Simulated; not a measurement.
# Ni4Si2O8, PBE: a self-consistent calculation at fixed positions

Program: an electronic-structure code (development build), plane waves with its own PAW datasets. The cell is strained, with displaced atoms. It was generated, and needn't be a real material.

## Input

Lengths are in Å, energies in eV and positions fractional. Keys for the starting density, mixing and convergence are left out.

```yaml
crystal:
  lattice:
    - [0.022083, 3.946031, 3.928822]
    - [4.11579, -0.064679, 4.015584]
    - [4.106192, 4.023195, -0.055081]
  atoms:
    - { symbol: Ni, position: [0.504886, 0.499789, 0.498051] }
    - { symbol: Ni, position: [0.006115, 0.496438, 0.489788] }
    - { symbol: Ni, position: [0.489565, 0.500656, 0.000989] }
    - { symbol: Ni, position: [0.494464, 0.005701, 0.494191] }
    - { symbol: Si, position: [0.124165, 0.132083, 0.122826] }
    - { symbol: Si, position: [0.876736, 0.873346, 0.881674] }
    - { symbol: O, position: [0.243277, 0.249706, 0.235438] }
    - { symbol: O, position: [0.21877, 0.769034, 0.760997] }
    - { symbol: O, position: [0.238374, 0.249116, 0.770061] }
    - { symbol: O, position: [0.769719, 0.226803, 0.745768] }
    - { symbol: O, position: [0.770034, 0.246575, 0.239479] }
    - { symbol: O, position: [0.76849, 0.740095, 0.753245] }
    - { symbol: O, position: [0.238103, 0.774895, 0.243886] }
    - { symbol: O, position: [0.757767, 0.748691, 0.234664] }
kpoints:
  mp_grid: { grid: [4, 4, 4], shift: [0.0, 0.0, 0.0] }
magnetization:
  spin_polarized: false
scf:
  occupations: { method: fermi_dirac }
  lower_state_search: "off"
hamiltonian:
  pseudopotentials: { kind: paw }
  xc: pbe
basis:
  ecutwfc: 420
```

## Result

- Free energy: -29167.8095 eV per cell, -2083.4150 eV per atom (its zero depends on the PAW datasets)
- Energy extrapolated to zero smearing: -29167.4758 eV per cell
- Valence electrons: 128
- k-points at the start of the run: 36
- Spin: not polarised

Electrons near each atom are the smooth valence density's integral over a sphere (radii in Å: Ni 1.38, Si 1.40, O 0.95). The spheres may overlap, only waves up to 11 Å⁻¹ are summed, and the values aren't ionic charges.

| Atom | Electrons |
|---|---|
| Ni 1 | 17.68 |
| Ni 2 | 17.83 |
| Ni 3 | 17.70 |
| Ni 4 | 17.63 |
| Si 5 | 6.90 |
| Si 6 | 6.81 |
| O 7 | 5.86 |
| O 8 | 5.87 |
| O 9 | 5.80 |
| O 10 | 5.80 |
| O 11 | 5.83 |
| O 12 | 5.75 |
| O 13 | 5.78 |
| O 14 | 5.82 |

Long-wave Fourier components of the smooth valence density, as its integral over the cell times exp(-iG·r), in electrons:

| h k l | d, Å | Re | Im |
|---|---|---|---|
| 0 1 0 | 4.726 | -26.5 | -0.97 |
| 0 0 1 | 4.711 | -25.7 | -1.88 |
| 1 1 1 | 4.623 | 25.9 | 2.47 |
| 1 0 0 | 4.590 | -24.0 | -1.69 |
| 0 1 1 | 4.100 | -0.13 | 1.68 |
| 1 0 1 | 4.015 | 0.23 | -0.24 |
| 1 1 0 | 3.998 | -0.07 | 0.15 |
| 0 1 -1 | 2.884 | 1.75 | -0.09 |
| 1 2 1 | 2.874 | -1.71 | -0.75 |
| 1 1 2 | 2.873 | -1.73 | -1.46 |
| 1 -1 0 | 2.864 | 2.02 | -0.72 |
| 1 0 -1 | 2.851 | 1.92 | -1.85 |
| 2 1 1 | 2.784 | -1.59 | -2.75 |
| 0 2 1 | 2.473 | -25.2 | -1.01 |

This state isn't known to be the ground state.
